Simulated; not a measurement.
# K3Au3Hf2, PBE: a self-consistent calculation at fixed positions

Program: an electronic-structure code (development build), plane waves with its own PAW datasets. The cell is a known structure type with other elements put in, at an estimated volume. It was generated, and needn't be a real material.

## Input

Lengths are in Å, energies in eV and positions fractional. Keys for the starting density, mixing and convergence are left out.

```yaml
crystal:
  lattice:
    - [6.011068, 0.0, 0.0]
    - [-3.005534, 5.205742, 0.0]
    - [-3.005534, 1.735247, 6.956982]
  atoms:
    - { symbol: K, position: [0.5, 0.5, 0.5] }
    - { symbol: Au, position: [0.5, 0.0, 0.0] }
    - { symbol: Au, position: [0.0, 0.5, 0.0] }
    - { symbol: Au, position: [0.5, 0.5, 0.0] }
    - { symbol: Hf, position: [0.2423, 0.7577, 0.7269] }
    - { symbol: Hf, position: [0.7577, 0.2423, 0.2731] }
    - { symbol: K, position: [0.0807, 0.9193, 0.2421] }
    - { symbol: K, position: [0.9193, 0.0807, 0.7579] }
kpoints:
  mp_grid: { grid: [4, 4, 3], shift: [0.5, 0.5, 0.0] }
magnetization:
  spin_polarized: false
scf:
  occupations: { method: cold, width: 0.0812 }
  lower_state_search: "off"
hamiltonian:
  pseudopotentials: { kind: paw }
  xc: pbe
basis:
  ecutwfc: 420
```

## Result

- Free energy: -75499.7242 eV per cell, -9437.4655 eV per atom (its zero depends on the PAW datasets)
- Energy extrapolated to zero smearing: -75499.7247 eV per cell
- Valence electrons: 136
- k-points at the start of the run: 16
- Spin: not polarised

Electrons near each atom are the smooth valence density's integral over a sphere (radii in Å: K 1.40, Au 1.40, Hf 1.40). The spheres may overlap, only waves up to 11 Å⁻¹ are summed, and the values aren't ionic charges.

| Atom | Electrons |
|---|---|
| K 1 | 7.87 |
| Au 2 | 17.98 |
| Au 3 | 17.98 |
| Au 4 | 17.98 |
| Hf 5 | 24.07 |
| Hf 6 | 24.07 |
| K 7 | 7.92 |
| K 8 | 7.92 |

Long-wave Fourier components of the smooth valence density, as its integral over the cell times exp(-iG·r), in electrons:

| h k l | d, Å | Re | Im |
|---|---|---|---|
| 0 0 1 | 6.957 | 38.0 | 0.00 |
| 1 0 0 | 5.051 | -8.51 | 0.00 |
| 1 -1 -1 | 5.051 | -8.53 | 0.00 |
| 0 1 0 | 5.051 | -8.51 | 0.00 |
| 1 -1 0 | 4.658 | -44.2 | 0.00 |
| 0 1 1 | 4.658 | -44.2 | 0.00 |
| 1 0 -1 | 4.658 | -44.2 | 0.00 |
| 1 0 1 | 3.685 | 25.2 | 0.00 |
| 1 -1 -2 | 3.685 | 25.2 | 0.00 |
| 0 1 -1 | 3.685 | 25.2 | 0.00 |
| 0 0 2 | 3.478 | -2.39 | 0.00 |
| 0 1 2 | 3.257 | -18.1 | 0.00 |
| 1 0 -2 | 3.257 | -18.1 | 0.00 |
| 1 -1 1 | 3.257 | -18.1 | 0.00 |

This state isn't known to be the ground state.
